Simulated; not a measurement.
# Au2Se6Cs2, r2SCAN: a self-consistent calculation at fixed positions

Program: an electronic-structure code (development build), plane waves with its own PAW datasets. The cell is a slab in vacuum. It was generated, and needn't be a real material.

## Input

Lengths are in Å, energies in eV and positions fractional. Keys for the starting density, mixing and convergence are left out.

```yaml
crystal:
  lattice:
    - [6.44936, 0.0, 0.0]
    - [-3.517316, 6.760189, 0.0]
    - [0.0, 0.0, 22.73235552]
  atoms:
    - { symbol: Au, position: [0.799513, 0.840544, 0.60529528] }
    - { symbol: Au, position: [0.797817, 0.191562, 0.4562943] }
    - { symbol: Se, position: [0.223598, 0.687268, 0.62608362] }
    - { symbol: Se, position: [0.308934, 0.408645, 0.45788794] }
    - { symbol: Se, position: [0.642827, 0.823786, 0.37391638] }
    - { symbol: Se, position: [0.490423, 0.869653, 0.55620308] }
    - { symbol: Se, position: [0.510232, 0.209135, 0.40348709] }
    - { symbol: Se, position: [0.065311, 0.187668, 0.52777656] }
    - { symbol: Cs, position: [0.026818, 0.708566, 0.47161423] }
    - { symbol: Cs, position: [0.552964, 0.343505, 0.60381865] }
kpoints:
  mp_grid: { grid: [3, 3, 1], shift: [0.5, 0.5, 0.0] }
magnetization:
  spin_polarized: false
scf:
  occupations: { method: fermi_dirac, width: 0.1275 }
hamiltonian:
  pseudopotentials: { kind: paw }
  xc: r2scan
efield:
  axis: 3
  dipole_correction: true
basis:
  ecutwfc: 500
```

## Result

- Free energy: -70567.9750 eV per cell, -7056.7975 eV per atom (its zero depends on the PAW datasets)
- Energy extrapolated to zero smearing: -70567.7365 eV per cell
- Valence electrons: 152
- k-points at the start of the run: 5
- Spin: not polarised

Electrons near each atom are the smooth valence density's integral over a sphere (radii in Å: Au 1.40, Se 1.40, Cs 1.40). The spheres may overlap, only waves up to 11 Å⁻¹ are summed, and the values aren't ionic charges.

| Atom | Electrons |
|---|---|
| Au 1 | 17.77 |
| Au 2 | 18.01 |
| Se 3 | 14.96 |
| Se 4 | 14.89 |
| Se 5 | 14.62 |
| Se 6 | 15.12 |
| Se 7 | 14.98 |
| Se 8 | 15.17 |
| Cs 9 | 6.69 |
| Cs 10 | 6.68 |

Long-wave Fourier components of the smooth valence density, as the integral over the cell of the density times exp(-iG·r), in electrons:

| h k l | d, Å | Re | Im |
|---|---|---|---|
| 0 0 1 | 22.732 | -130 | 5.18 |
| 0 0 2 | 11.366 | 74.6 | -6.22 |
| 0 0 3 | 7.577 | -13.8 | 1.74 |
| 0 1 0 | 6.760 | 17.8 | 1.34 |
| 0 1 1 | 6.480 | -35.4 | 4.55 |
| 0 1 -1 | 6.480 | 5.23 | 6.87 |
| 1 -1 0 | 5.917 | 0.92 | 33.3 |
| 0 1 2 | 5.810 | 41.9 | -23.3 |
| 0 1 -2 | 5.810 | -25.6 | -20.1 |
| 1 -1 1 | 5.726 | -1.88 | -31.5 |
| 1 -1 -1 | 5.726 | -0.17 | -28.0 |
| 1 0 0 | 5.721 | -16.7 | 10.6 |
| 0 0 4 | 5.683 | -26.7 | 6.13 |
| 1 0 1 | 5.548 | 21.0 | 4.22 |

This state isn't known to be the ground state.
